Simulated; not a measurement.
# Se6MoNa, r2SCAN: a self-consistent calculation at fixed positions

Program: an electronic-structure code (development build), plane waves with its own PAW datasets. The cell is a known structure type with other elements put in, at an estimated volume. It was generated, and needn't be a real material.

## Input

Lengths are in Å, energies in eV and positions fractional. Keys for the starting density, mixing and convergence are left out.

```yaml
crystal:
  lattice:
    - [0.0, 5.008663, 5.008663]
    - [5.008663, 0.0, 5.008663]
    - [5.008663, 5.008663, 0.0]
  atoms:
    - { symbol: Se, position: [0.788, 0.212, 0.212] }
    - { symbol: Se, position: [0.212, 0.788, 0.212] }
    - { symbol: Se, position: [0.212, 0.788, 0.788] }
    - { symbol: Se, position: [0.788, 0.212, 0.788] }
    - { symbol: Se, position: [0.212, 0.212, 0.788] }
    - { symbol: Se, position: [0.788, 0.788, 0.212] }
    - { symbol: Mo, position: [0.0, 0.0, 0.0] }
    - { symbol: Na, position: [0.5, 0.5, 0.5] }
kpoints:
  mp_grid: { grid: [3, 3, 3], shift: [0.0, 0.0, 0.0] }
magnetization:
  spin_polarized: false
scf:
  occupations: { method: tetrahedron }
  lower_state_search: "off"
hamiltonian:
  pseudopotentials: { kind: paw }
  xc: r2scan
basis:
  ecutwfc: 500
```

## Result

- Free energy: -39315.3592 eV per cell, -4914.4199 eV per atom (its zero depends on the PAW datasets)
- Valence electrons: 119
- k-points at the start of the run: 4
- Spin: not polarised

Electrons near each atom are the smooth valence density's integral over a sphere (radii in Å: Se 1.40, Mo 1.40, Na 1.40). The spheres may overlap, only waves up to 11 Å⁻¹ are summed, and the values aren't ionic charges.

| Atom | Electrons |
|---|---|
| Se 1 | 15.31 |
| Se 2 | 15.31 |
| Se 3 | 15.31 |
| Se 4 | 15.31 |
| Se 5 | 15.31 |
| Se 6 | 15.31 |
| Mo 7 | 14.76 |
| Na 8 | 8.32 |

Long-wave Fourier components of the smooth valence density, as its integral over the cell times exp(-iG·r), in electrons:

| h k l | d, Å | Re | Im |
|---|---|---|---|
| 0 0 1 | 5.784 | 23.8 | 0.00 |
| 0 1 0 | 5.784 | 23.8 | 0.00 |
| 1 0 0 | 5.784 | 23.8 | 0.00 |
| 1 1 1 | 5.784 | 23.8 | 0.00 |
| 0 1 1 | 5.009 | 49.2 | 0.00 |
| 1 0 1 | 5.009 | 49.2 | 0.00 |
| 1 1 0 | 5.009 | 49.2 | 0.00 |
| 0 1 -1 | 3.542 | -2.45 | 0.00 |
| 1 0 -1 | 3.542 | -2.45 | 0.00 |
| 1 1 2 | 3.542 | -2.45 | 0.00 |
| 1 -1 0 | 3.542 | -2.45 | 0.00 |
| 1 2 1 | 3.542 | -2.45 | 0.00 |
| 2 1 1 | 3.542 | -2.45 | 0.00 |
| 0 1 2 | 3.020 | -2.82 | 0.00 |

This state isn't known to be the ground state.
